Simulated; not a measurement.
# K4Ni2O4, r2SCAN: a self-consistent calculation at fixed positions

Program: an electronic-structure code (development build), plane waves with its own PAW datasets. The cell matches entry 1530497 of the Crystallography Open Database, at 1.000 times its volume per atom.

## Input

Lengths are in Å, energies in eV and positions fractional. Keys for the starting density, mixing and convergence are left out.

```yaml
crystal:
  lattice:
    - [0.0, 0.0, 12.83741162]
    - [-3.95249569, 3.95249569, 0.0]
    - [1.97624784, 1.97624784, -6.41870581]
  atoms:
    - { symbol: K, position: [0.1574, 0.5, 0.0] }
    - { symbol: K, position: [0.6574, 0.0, 0.0] }
    - { symbol: K, position: [0.3426, 0.0, 0.0] }
    - { symbol: K, position: [0.8426, 0.5, 0.0] }
    - { symbol: Ni, position: [0.0, 0.0, 0.0] }
    - { symbol: Ni, position: [0.5, 0.5, 0.0] }
    - { symbol: O, position: [0.3686, 0.5, 0.0] }
    - { symbol: O, position: [0.8686, 0.0, 0.0] }
    - { symbol: O, position: [0.1314, 0.0, 0.0] }
    - { symbol: O, position: [0.6314, 0.5, 0.0] }
kpoints:
  mp_grid: { grid: [4, 3, 6], shift: [0.0, 0.5, 0.0] }
magnetization:
  spin_polarized: true
scf:
  occupations: { method: fermi_dirac, width: 0.0798 }
hamiltonian:
  pseudopotentials: { kind: paw }
  xc: r2scan
basis:
  ecutwfc: 500
```

## Result

- Free energy: -20137.7674 eV per cell, -2013.7767 eV per atom (its zero depends on the PAW datasets)
- Energy extrapolated to zero smearing: -20137.7674 eV per cell
- Valence electrons: 96
- k-points at the start of the run: 38 (the crystal's symmetry wasn't imposed)
- Spin: collinear
- Total spin moment of the cell: about 0.0 μB

Electrons near each atom are the smooth valence density's integral over a sphere (radii in Å: K 1.40, Ni 1.38, O 0.95). The spheres may overlap, only waves up to 11 Å⁻¹ are summed, and the values aren't ionic charges. The spin moments are the program's own, from other spheres that don't overlap.

| Atom | Electrons | Spin moment, μB |
|---|---|---|
| K 1 | 7.85 | 0.00 |
| K 2 | 7.85 | 0.00 |
| K 3 | 7.85 | 0.00 |
| K 4 | 7.85 | 0.00 |
| Ni 5 | 18.66 | -1.30 |
| Ni 6 | 18.66 | 1.30 |
| O 7 | 5.68 | 0.30 |
| O 8 | 5.68 | -0.30 |
| O 9 | 5.68 | -0.30 |
| O 10 | 5.68 | 0.30 |

Long-wave Fourier components of the smooth valence density, as its integral over the cell times exp(-iG·r), in electrons:

| h k l | d, Å | Re | Im |
|---|---|---|---|
| 2 0 -1 | 6.419 | 19.5 | 0.00 |
| 1 1 0 | 3.777 | 30.2 | 0.00 |
| 1 -1 0 | 3.777 | 30.2 | 0.00 |
| 1 1 -1 | 3.777 | 30.2 | 0.00 |
| 1 -1 -1 | 3.777 | 30.2 | 0.00 |
| 4 0 -2 | 3.209 | -5.78 | 0.00 |
| 3 1 -1 | 2.904 | 31.9 | 0.00 |
| 3 -1 -1 | 2.904 | 31.9 | 0.00 |
| 3 1 -2 | 2.904 | 31.9 | 0.00 |
| 3 -1 -2 | 2.904 | 31.9 | 0.00 |
| 0 2 0 | 2.795 | 62.0 | 0.00 |
| 0 0 1 | 2.795 | 62.0 | 0.00 |
| 2 2 -1 | 2.562 | 16.4 | 0.00 |
| 2 -2 -1 | 2.562 | 16.4 | 0.00 |

This state isn't known to be the ground state.
